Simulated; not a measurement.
# O4Ni2, PBEsol +U with spin-orbit coupling: a self-consistent calculation at fixed positions

Program: an electronic-structure code (development build), plane waves with its own PAW datasets. The cell is a known structure type with other elements put in, at an estimated volume. It was generated, and needn't be a real material.

## Input

Lengths are in Å, energies in eV and positions fractional. Keys for the starting density, mixing and convergence are left out.

```yaml
crystal:
  lattice:
    - [4.361993, 0.0, 0.0]
    - [0.0, 4.361993, 0.0]
    - [0.0, 0.0, 3.002575]
  atoms:
    - { symbol: O, position: [0.307, 0.307, 0.0] }
    - { symbol: O, position: [0.193, 0.807, 0.5] }
    - { symbol: O, position: [0.693, 0.693, 0.0] }
    - { symbol: O, position: [0.807, 0.193, 0.5] }
    - { symbol: Ni, position: [0.0, 0.0, 0.0], spin: 2, spin_axis: [0.0, 0.0, 1.0] }
    - { symbol: Ni, position: [0.5, 0.5, 0.5], spin: -2, spin_axis: [0.0, 0.0, 1.0] }
kpoints:
  mp_grid: { grid: [4, 4, 6], shift: [0.5, 0.5, 0.0] }
magnetization:
  noncollinear: true
  spin_orbit: true
scf:
  occupations: { method: fermi_dirac }
hamiltonian:
  pseudopotentials: { kind: paw_fr }
  xc: pbesol
  hubbard:
    projectors: all-electron-ortho-atomic
    sites: [{ species: Ni, l: d, u_eff: 5.09 }]
basis:
  ecutwfc: 420
```

## Result

- Free energy: -13842.0753 eV per cell, -2307.0125 eV per atom (its zero depends on the PAW datasets)
- Energy extrapolated to zero smearing: -13842.0051 eV per cell
- Valence electrons: 60
- k-points at the start of the run: 96 (the crystal's symmetry wasn't imposed)
- Spin: spinor wavefunctions
- Total spin moment of the cell: about (0.0, 0.0, 0.0) μB

Electrons near each atom are the smooth valence density's integral over a sphere (radii in Å: O 0.95, Ni 1.38). The spheres may overlap, only waves up to 11 Å⁻¹ are summed, and the values aren't ionic charges. The spin moments are the program's own, under a smooth weight round each atom that overlaps its neighbours', so an atom can show some of a neighbour's spin and they needn't add up to the total.

| Atom | Electrons | Spin moment (x, y, z), μB |
|---|---|---|
| O 1 | 5.53 | 0.00, 0.00, 0.31 |
| O 2 | 5.53 | 0.00, 0.00, 0.31 |
| O 3 | 5.53 | 0.00, 0.00, 0.31 |
| O 4 | 5.53 | 0.00, 0.00, 0.31 |
| Ni 5 | 18.62 | 0.00, 0.00, -0.76 |
| Ni 6 | 18.62 | 0.00, 0.00, -0.76 |

Eigenvalues of the Hubbard occupation matrices (spin and orbital together):

- Ni 5 3d: 0.31 0.33 0.78 0.81 0.98 0.98 0.99 0.99 0.99 1.00
- Ni 6 3d: 0.31 0.33 0.78 0.81 0.98 0.98 0.99 0.99 0.99 1.00

Long-wave Fourier components of the smooth valence density, as the integral over the cell of the density times exp(-iG·r), in electrons:

| h k l | d, Å | Re | Im |
|---|---|---|---|
| 1 1 0 | 3.084 | 29.1 | 0.00 |
| 1 -1 0 | 3.084 | 29.1 | 0.00 |
| 0 1 1 | 2.473 | 18.9 | 0.00 |
| 0 1 -1 | 2.473 | 18.9 | 0.00 |
| 1 0 1 | 2.473 | 18.9 | 0.00 |
| 1 0 -1 | 2.473 | 18.9 | 0.00 |
| 0 2 0 | 2.181 | 12.4 | 0.00 |
| 2 0 0 | 2.181 | 12.4 | 0.00 |
| 1 1 1 | 2.151 | -11.3 | 0.00 |
| 1 1 -1 | 2.151 | -11.3 | 0.00 |
| 1 -1 1 | 2.151 | 11.3 | 0.00 |
| 1 -1 -1 | 2.151 | 11.3 | 0.00 |
| 1 2 0 | 1.951 | 7.02 | 0.00 |
| 1 -2 0 | 1.951 | -7.02 | 0.00 |

This state isn't known to be the ground state.
